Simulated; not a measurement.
# IrCs2F6, PBE: a self-consistent calculation at fixed positions

Program: an electronic-structure code (development build), plane waves with its own PAW datasets. The cell is strained, with displaced atoms. It was generated, and needn't be a real material.

## Input

Lengths are in Å, energies in eV and positions fractional. Keys for the starting density, mixing and convergence are left out.

```yaml
crystal:
  lattice:
    - [6.224294, -0.033826, 0.221311]
    - [-3.141441, 5.478946, -0.070821]
    - [0.177571, 0.036906, 4.964322]
  atoms:
    - { symbol: Ir, position: [0.015256, 0.01981, 0.508079] }
    - { symbol: Cs, position: [0.662511, 0.301088, 0.226284] }
    - { symbol: Cs, position: [0.313409, 0.654819, 0.779352] }
    - { symbol: F, position: [0.165106, 0.305654, 0.29269] }
    - { symbol: F, position: [0.693955, 0.836277, 0.280944] }
    - { symbol: F, position: [0.124467, 0.844722, 0.265166] }
    - { symbol: F, position: [0.317184, 0.169128, 0.703981] }
    - { symbol: F, position: [0.841058, 0.687076, 0.713093] }
    - { symbol: F, position: [0.842984, 0.145544, 0.728753] }
kpoints:
  mp_grid: { grid: [4, 4, 4], shift: [0.5, 0.0, 0.5] }
magnetization:
  spin_polarized: false
scf:
  occupations: { method: fermi_dirac }
  lower_state_search: "off"
hamiltonian:
  pseudopotentials: { kind: paw }
  xc: pbe
basis:
  ecutwfc: 420
```

## Result

- Free energy: -28129.6093 eV per cell, -3125.5121 eV per atom (its zero depends on the PAW datasets)
- Energy extrapolated to zero smearing: -28129.4810 eV per cell
- Valence electrons: 77
- k-points at the start of the run: 32
- Spin: not polarised

Electrons near each atom are the smooth valence density's integral over a sphere (radii in Å: Ir 1.40, Cs 1.40, F 0.96). The spheres may overlap, only waves up to 11 Å⁻¹ are summed, and the values aren't ionic charges.

| Atom | Electrons |
|---|---|
| Ir 1 | 16.41 |
| Cs 2 | 6.70 |
| Cs 3 | 6.70 |
| F 4 | 6.74 |
| F 5 | 6.64 |
| F 6 | 6.71 |
| F 7 | 6.70 |
| F 8 | 6.66 |
| F 9 | 6.73 |

Long-wave Fourier components of the smooth valence density, as its integral over the cell times exp(-iG·r), in electrons:

| h k l | d, Å | Re | Im |
|---|---|---|---|
| 0 1 0 | 5.461 | 17.9 | -2.37 |
| 1 -1 0 | 5.427 | 19.2 | 0.11 |
| 1 0 0 | 5.373 | 18.4 | -0.76 |
| 0 0 1 | 4.954 | -19.2 | 0.51 |
| 1 0 1 | 3.775 | -14.0 | 1.50 |
| 1 -1 1 | 3.763 | -15.4 | -0.36 |
| 0 1 1 | 3.698 | -11.6 | 1.62 |
| 0 1 -1 | 3.642 | -14.5 | 3.03 |
| 1 -1 -1 | 3.563 | -15.5 | 0.43 |
| 1 0 -1 | 3.523 | -11.7 | 1.20 |
| 1 -2 0 | 3.157 | 6.28 | 0.50 |
| 1 1 0 | 3.125 | 5.14 | 1.18 |
| 2 -1 0 | 3.106 | 6.65 | -2.46 |
| 0 2 0 | 2.731 | -10.2 | -3.38 |

This state isn't known to be the ground state.
